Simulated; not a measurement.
# U2Se2O2, r2SCAN: a self-consistent calculation at fixed positions

Program: an electronic-structure code (development build), plane waves with its own PAW datasets. The cell matches entry 1563684 of the Crystallography Open Database, at 1.033 times its volume per atom.

## Input

Lengths are in Å, energies in eV and positions fractional. Keys for the starting density, mixing and convergence are left out.

```yaml
crystal:
  lattice:
    - [3.93562927, 0.0, 0.0]
    - [0.0, 3.93562927, 0.0]
    - [0.0, 0.0, 7.04634919]
  atoms:
    - { symbol: U, position: [0.25, 0.25, 0.18984] }
    - { symbol: U, position: [0.75, 0.75, 0.81016] }
    - { symbol: Se, position: [0.25, 0.25, 0.6327] }
    - { symbol: Se, position: [0.75, 0.75, 0.3673] }
    - { symbol: O, position: [0.75, 0.25, 0.0] }
    - { symbol: O, position: [0.25, 0.75, 0.0] }
kpoints:
  mp_grid: { grid: [5, 5, 3], shift: [0.5, 0.5, 0.0] }
magnetization:
  spin_polarized: false
scf:
  occupations: { method: fermi_dirac, width: 0.0334 }
  lower_state_search: standard
hamiltonian:
  pseudopotentials: { kind: paw }
  xc: r2scan
basis:
  ecutwfc: 500
```

## Result

- Free energy: -40300.3641 eV per cell, -6716.7273 eV per atom (its zero depends on the PAW datasets)
- Energy extrapolated to zero smearing: -40300.3378 eV per cell
- Valence electrons: 72
- k-points at the start of the run: 38 (the crystal's symmetry wasn't imposed)
- Spin: not polarised

Electrons near each atom are the smooth valence density's integral over a sphere (radii in Å: U 1.40, Se 1.40, O 0.95). The spheres may overlap, only waves up to 11 Å⁻¹ are summed, and the values aren't ionic charges.

| Atom | Electrons |
|---|---|
| U 1 | 10.78 |
| U 2 | 10.78 |
| Se 3 | 15.14 |
| Se 4 | 15.14 |
| O 5 | 5.74 |
| O 6 | 5.74 |

Long-wave Fourier components of the smooth valence density, as the integral over the cell of the density times exp(-iG·r), in electrons:

| h k l | d, Å | Re | Im |
|---|---|---|---|
| 0 0 1 | 7.046 | -0.05 | 0.00 |
| 0 0 2 | 3.523 | -2.62 | 0.00 |
| 0 1 1 | 3.436 | 5.27 | 0.00 |
| 0 1 -1 | 3.436 | -5.27 | 0.00 |
| 1 0 1 | 3.436 | 5.27 | 0.00 |
| 1 0 -1 | 3.436 | -5.27 | 0.00 |
| 1 1 0 | 2.783 | -21.7 | 0.00 |
| 1 -1 0 | 2.783 | 21.7 | 0.00 |
| 0 1 2 | 2.625 | -25.7 | -0.02 |
| 0 1 -2 | 2.625 | 25.7 | -0.02 |
| 1 0 2 | 2.625 | -25.7 | 0.02 |
| 1 0 -2 | 2.625 | 25.7 | 0.02 |
| 1 1 1 | 2.588 | 18.2 | 0.00 |
| 1 1 -1 | 2.588 | 18.2 | 0.00 |

This state isn't known to be the ground state.
